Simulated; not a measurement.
# Ta2O7SrLi2, PBE: a self-consistent calculation at fixed positions

Program: an electronic-structure code (development build), plane waves with its own PAW datasets. The cell is disordered. It was generated, and needn't be a real material.

## Input

Lengths are in Å, energies in eV and positions fractional. Keys for the starting density, mixing and convergence are left out.

```yaml
crystal:
  lattice:
    - [5.84815, 1.208988, -0.229409]
    - [-0.156291, 5.64363, -1.084162]
    - [0.322185, -0.689386, 4.492986]
  atoms:
    - { symbol: Ta, position: [0.225637, 0.384829, 0.0957] }
    - { symbol: Ta, position: [0.737587, 0.471994, 0.91385] }
    - { symbol: O, position: [0.865501, 0.4609, 0.426438] }
    - { symbol: O, position: [0.951264, 0.016382, 0.405573] }
    - { symbol: O, position: [0.195924, 0.04879, 0.255971] }
    - { symbol: O, position: [0.896141, 0.17611, 0.157423] }
    - { symbol: O, position: [0.613517, 0.209613, 0.137444] }
    - { symbol: O, position: [0.084558, 0.284981, 0.58222] }
    - { symbol: Sr, position: [0.076527, 0.775881, 0.758094] }
    - { symbol: O, position: [0.354191, 0.862763, 0.421139] }
    - { symbol: Li, position: [0.523005, 0.896549, 0.822906] }
    - { symbol: Li, position: [0.448734, 0.209121, 0.528699] }
kpoints:
  mp_grid: { grid: [3, 4, 4], shift: [0.0, 0.5, 0.5] }
magnetization:
  spin_polarized: false
scf:
  occupations: { method: methfessel_paxton, width: 0.1999 }
  lower_state_search: "off"
hamiltonian:
  pseudopotentials: { kind: paw }
  xc: pbe
basis:
  ecutwfc: 420
```

## Result

- Free energy: -27766.3518 eV per cell, -2313.8627 eV per atom (its zero depends on the PAW datasets)
- Energy extrapolated to zero smearing: -27766.3545 eV per cell
- Valence electrons: 84
- k-points at the start of the run: 24
- Spin: not polarised

Electrons near each atom are the smooth valence density's integral over a sphere (radii in Å: Ta 1.40, O 0.95, Sr 1.40, Li 1.40). The spheres may overlap, only waves up to 11 Å⁻¹ are summed, and the values aren't ionic charges.

| Atom | Electrons |
|---|---|
| Ta 1 | 10.92 |
| Ta 2 | 10.88 |
| O 3 | 5.59 |
| O 4 | 5.53 |
| O 5 | 5.61 |
| O 6 | 5.59 |
| O 7 | 5.57 |
| O 8 | 5.59 |
| Sr 9 | 8.30 |
| O 10 | 5.51 |
| Li 11 | 3.04 |
| Li 12 | 3.39 |

Long-wave Fourier components of the smooth valence density, as its integral over the cell times exp(-iG·r), in electrons:

| h k l | d, Å | Re | Im |
|---|---|---|---|
| 1 0 0 | 5.867 | 15.1 | -3.59 |
| 0 1 0 | 5.315 | -2.30 | -16.6 |
| 1 1 0 | 4.375 | 3.33 | -11.8 |
| 0 0 1 | 4.282 | 2.25 | -9.67 |
| 0 1 -1 | 4.087 | 2.70 | 2.16 |
| 1 -1 0 | 3.611 | -4.57 | -5.71 |
| 1 0 1 | 3.573 | -9.76 | 5.15 |
| 1 1 -1 | 3.493 | 3.24 | 10.8 |
| 1 0 -1 | 3.355 | -2.65 | 6.21 |
| 1 -1 1 | 3.229 | 7.92 | -2.75 |
| 2 0 0 | 2.933 | -3.76 | -1.57 |
| 0 1 1 | 2.887 | -20.0 | -12.1 |
| 2 1 0 | 2.804 | 9.12 | 4.92 |
| 1 1 1 | 2.757 | -0.80 | 3.50 |

This state isn't known to be the ground state.
